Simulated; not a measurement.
# K2NaInF6, PBE: a self-consistent calculation at fixed positions

Program: an electronic-structure code (development build), plane waves with its own PAW datasets. The cell is a known structure type with other elements put in, then strained and with its atoms displaced. It was generated, and needn't be a real material.

## Input

Lengths are in Å, energies in eV and positions fractional. Keys for the starting density, mixing and convergence are left out.

```yaml
crystal:
  lattice:
    - [-0.044004, 4.113629, 4.333506]
    - [4.280575, -0.102412, 4.391914]
    - [4.197751, 4.089212, -0.019587]
  atoms:
    - { symbol: K, position: [0.258198, 0.24866, 0.234754] }
    - { symbol: K, position: [0.76688, 0.73367, 0.761188] }
    - { symbol: Na, position: [0.511475, 0.466239, 0.510247] }
    - { symbol: In, position: [0.995816, 0.020976, 0.981946] }
    - { symbol: F, position: [0.777754, 0.219072, 0.237016] }
    - { symbol: F, position: [0.225343, 0.774287, 0.238228] }
    - { symbol: F, position: [0.236222, 0.771475, 0.773601] }
    - { symbol: F, position: [0.78011, 0.22097, 0.765069] }
    - { symbol: F, position: [0.215643, 0.214212, 0.775785] }
    - { symbol: F, position: [0.780001, 0.792085, 0.205418] }
kpoints:
  mp_grid: { grid: [4, 4, 4], shift: [0.5, 0.0, 0.5] }
magnetization:
  spin_polarized: false
scf:
  occupations: { method: fermi_dirac }
  lower_state_search: "off"
hamiltonian:
  pseudopotentials: { kind: paw }
  xc: pbe
basis:
  ecutwfc: 420
```

## Result

- Free energy: -15017.8598 eV per cell, -1501.7860 eV per atom (its zero depends on the PAW datasets)
- Energy extrapolated to zero smearing: -15017.8598 eV per cell
- Valence electrons: 82
- k-points at the start of the run: 32
- Spin: not polarised

Electrons near each atom are the smooth valence density's integral over a sphere (radii in Å: K 1.40, Na 1.40, In 1.40, F 0.96). The spheres may overlap, only waves up to 11 Å⁻¹ are summed, and the values aren't ionic charges.

| Atom | Electrons |
|---|---|
| K 1 | 7.80 |
| K 2 | 7.80 |
| Na 3 | 8.39 |
| In 4 | 13.12 |
| F 5 | 6.78 |
| F 6 | 6.74 |
| F 7 | 6.76 |
| F 8 | 6.85 |
| F 9 | 6.83 |
| F 10 | 6.76 |

Long-wave Fourier components of the smooth valence density, as its integral over the cell times exp(-iG·r), in electrons:

| h k l | d, Å | Re | Im |
|---|---|---|---|
| 0 1 0 | 5.013 | 9.32 | -2.85 |
| 1 0 0 | 4.924 | 9.27 | 0.69 |
| 0 0 1 | 4.882 | 8.83 | 1.68 |
| 1 1 1 | 4.851 | 7.43 | -0.45 |
| 1 1 0 | 4.372 | 17.9 | 0.22 |
| 0 1 1 | 4.260 | 17.1 | 0.64 |
| 1 0 1 | 4.151 | 16.9 | 1.39 |
| 1 2 1 | 3.064 | 14.8 | 1.32 |
| 1 0 -1 | 3.038 | 14.6 | -1.14 |
| 0 1 -1 | 3.038 | 14.3 | 1.65 |
| 1 -1 0 | 3.018 | 13.9 | -0.55 |
| 2 1 1 | 2.983 | 14.4 | -1.99 |
| 1 1 2 | 2.929 | 13.3 | 3.33 |
| 1 2 0 | 2.645 | -1.62 | -3.56 |

This state isn't known to be the ground state.
